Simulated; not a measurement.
# CdCl2, a composed functional: a self-consistent calculation at fixed positions

Program: an electronic-structure code (development build), plane waves with its own PAW datasets. The cell is a known structure type with other elements put in, then strained and with its atoms displaced. It was generated, and needn't be a real material.

## Input

Lengths are in Å, energies in eV and positions fractional. Keys for the starting density, mixing and convergence are left out.

```yaml
crystal:
  lattice:
    - [1.909151, 3.316454, 0.005721]
    - [-1.892846, 3.30704, 0.002284]
    - [-2.1e-05, -2.200546, 6.029111]
  atoms:
    - { symbol: Cd, position: [0.008398, 0.009267, 0.000552] }
    - { symbol: Cl, position: [0.221998, 0.272992, 0.756432] }
    - { symbol: Cl, position: [0.722115, 0.743336, 0.252652] }
kpoints:
  mp_grid: { grid: [3, 3, 2], shift: [0, 0, 0] }
magnetization:
  spin_polarized: false
scf:
  occupations: { method: fermi_dirac }
hamiltonian:
  pseudopotentials: { kind: paw }
  xc:
    exchange: pbe
    correlation: pbe
    exx: { coeff: 0.484, omega: 0.193 }
basis:
  ecutwfc: 420
```

## Result

The hybrid ran on the mesh above. Its free energy and density were then corrected to a 6×6×3 mesh, by adding the change that a PBE run showed between the two meshes.

- Free energy: -10426.9838 eV per cell, -3475.6613 eV per atom (its zero depends on the PAW datasets)
- Valence electrons: 34
- k-points at the start of the run: 10
- Spin: not polarised

Electrons near each atom are the smooth valence density's integral over a sphere (radii in Å: Cd 1.40, Cl 1.28). The spheres may overlap, only waves up to 11 Å⁻¹ are summed, and the values aren't ionic charges.

| Atom | Electrons |
|---|---|
| Cd 1 | 18.53 |
| Cl 2 | 6.25 |
| Cl 3 | 6.25 |

Long-wave Fourier components of the smooth valence density, as its integral over the cell times exp(-iG·r), in electrons:

| h k l | d, Å | Re | Im |
|---|---|---|---|
| 0 0 1 | 6.032 | 17.8 | -0.08 |
| 1 1 -1 | 3.256 | 14.6 | -1.42 |
| 1 0 0 | 3.252 | 14.1 | -0.75 |
| 0 1 0 | 3.237 | 13.3 | -0.78 |
| 1 1 0 | 3.112 | 6.35 | -2.46 |
| 1 0 -1 | 3.101 | 6.48 | -2.19 |
| 0 1 -1 | 3.093 | 6.34 | -0.58 |
| 0 0 2 | 3.016 | 6.47 | 0.31 |
| 1 0 1 | 2.672 | 18.2 | 0.16 |
| 1 1 -2 | 2.669 | 18.1 | -0.25 |
| 0 1 1 | 2.660 | 18.1 | -1.22 |
| 1 1 1 | 2.446 | 10.8 | -1.39 |
| 1 0 -2 | 2.437 | 11.3 | -0.59 |
| 0 1 -2 | 2.435 | 11.7 | -0.59 |

This state isn't known to be the ground state.
